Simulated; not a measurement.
# F12Co2Sn2NdO6C3H3, a composed functional: a self-consistent calculation at fixed positions

Program: an electronic-structure code (development build), plane waves with its own PAW datasets. The cell is a stack of two films. It was generated, and needn't be a real material.

## Input

Lengths are in Å, energies in eV and positions fractional. Keys for the starting density, mixing and convergence are left out.

```yaml
crystal:
  lattice:
    - [5.959132, -0.019106, 0.041029]
    - [-2.768281, 4.974864, 0.187045]
    - [0.08829, 0.500212, 12.6807]
  atoms:
    - { symbol: F, position: [0.022933, 0.295415, 0.109424] }
    - { symbol: F, position: [0.687411, 0.624131, 0.416891] }
    - { symbol: F, position: [0.624134, 0.506474, 0.112261] }
    - { symbol: F, position: [0.286885, 0.834035, 0.419347] }
    - { symbol: F, position: [0.419047, 0.895603, 0.115997] }
    - { symbol: F, position: [0.079768, 0.226297, 0.418575] }
    - { symbol: F, position: [0.023805, 0.507191, 0.268972] }
    - { symbol: F, position: [0.689763, 0.836849, 0.569786] }
    - { symbol: F, position: [0.422935, 0.295724, 0.263489] }
    - { symbol: F, position: [0.080764, 0.617827, 0.57091] }
    - { symbol: F, position: [0.629659, 0.900992, 0.263876] }
    - { symbol: F, position: [0.296806, 0.23292, 0.566477] }
    - { symbol: Co, position: [0.020025, 0.892476, 0.189896] }
    - { symbol: Co, position: [0.681534, 0.226892, 0.49479] }
    - { symbol: Sn, position: [0.692034, 0.228665, 0.040274] }
    - { symbol: Sn, position: [0.354975, 0.566135, 0.342882] }
    - { symbol: Nd, position: [0.464937, 0.718888, 0.876156] }
    - { symbol: O, position: [0.128468, 0.37709, 0.760311] }
    - { symbol: O, position: [0.575918, 0.567818, 0.663585] }
    - { symbol: O, position: [0.330288, 0.832746, 0.667031] }
    - { symbol: O, position: [0.485971, 0.332021, 0.922689] }
    - { symbol: O, position: [0.802125, 0.049178, 0.777727] }
    - { symbol: O, position: [0.095366, 0.745416, 0.925811] }
    - { symbol: C, position: [0.314789, 0.022355, 0.657721] }
    - { symbol: C, position: [0.970043, 0.216838, 0.825565] }
    - { symbol: C, position: [0.766432, 0.566245, 0.655379] }
    - { symbol: H, position: [0.370995, 0.133217, 0.741398] }
    - { symbol: H, position: [0.975466, 0.227123, 0.928319] }
    - { symbol: H, position: [0.891953, 0.618449, 0.739481] }
kpoints:
  mp_grid: { grid: [4, 4, 2], shift: [0.0, 0.0, 0.0] }
magnetization:
  spin_polarized: false
scf:
  occupations: { method: gaussian, width: 0.046 }
  lower_state_search: "off"
hamiltonian:
  pseudopotentials: { kind: paw }
  xc: { exchange: { b88: 0.72, slater: 0.28 }, correlation: pbe }
basis:
  ecutwfc: 420
```

## Result

- Free energy: -43224.8235 eV per cell, -1490.5112 eV per atom (its zero depends on the PAW datasets)
- Energy extrapolated to zero smearing: -43224.7727 eV per cell
- Valence electrons: 211
- k-points at the start of the run: 20
- Spin: not polarised

Electrons near each atom are the smooth valence density's integral over a sphere (radii in Å: F 0.96, Co 1.39, Sn 1.40, Nd 1.40, O 0.95, C 1.06, H 0.66). The spheres may overlap, only waves up to 11 Å⁻¹ are summed, and the values aren't ionic charges.

| Atom | Electrons |
|---|---|
| F 1 | 6.63 |
| F 2 | 6.63 |
| F 3 | 6.64 |
| F 4 | 6.63 |
| F 5 | 6.66 |
| F 6 | 6.65 |
| F 7 | 6.64 |
| F 8 | 6.58 |
| F 9 | 6.63 |
| F 10 | 6.53 |
| F 11 | 6.67 |
| F 12 | 6.58 |
| Co 13 | 15.50 |
| Co 14 | 15.55 |
| Sn 15 | 12.35 |
| Sn 16 | 12.50 |
| Nd 17 | 11.47 |
| O 18 | 6.01 |
| O 19 | 6.02 |
| O 20 | 6.06 |
| O 21 | 5.48 |
| O 22 | 6.08 |
| O 23 | 5.35 |
| C 24 | 5.10 |
| C 25 | 5.93 |
| C 26 | 4.85 |
| H 27 | 0.69 |
| H 28 | 0.67 |
| H 29 | 0.63 |

Long-wave Fourier components of the smooth valence density, as its integral over the cell times exp(-iG·r), in electrons:

| h k l | d, Å | Re | Im |
|---|---|---|---|
| 0 0 1 | 12.648 | -14.5 | -17.5 |
| 0 0 2 | 6.324 | 1.45 | -7.89 |
| 1 0 0 | 5.193 | -16.3 | 1.69 |
| 1 -1 0 | 5.019 | -10.1 | 8.50 |
| 0 1 0 | 4.954 | -6.92 | 0.14 |
| 1 0 1 | 4.893 | 3.26 | -2.60 |
| 0 1 1 | 4.745 | 6.76 | -2.16 |
| 1 0 -1 | 4.719 | 6.83 | 10.0 |
| 1 -1 -1 | 4.717 | 5.80 | 3.00 |
| 1 -1 1 | 4.614 | -9.40 | -6.38 |
| 0 1 -1 | 4.491 | 4.75 | -0.66 |
| 0 0 3 | 4.216 | -14.5 | 4.75 |
| 1 0 2 | 4.119 | -2.61 | 9.73 |
| 0 1 2 | 4.063 | -4.00 | -36.0 |

This state isn't known to be the ground state.
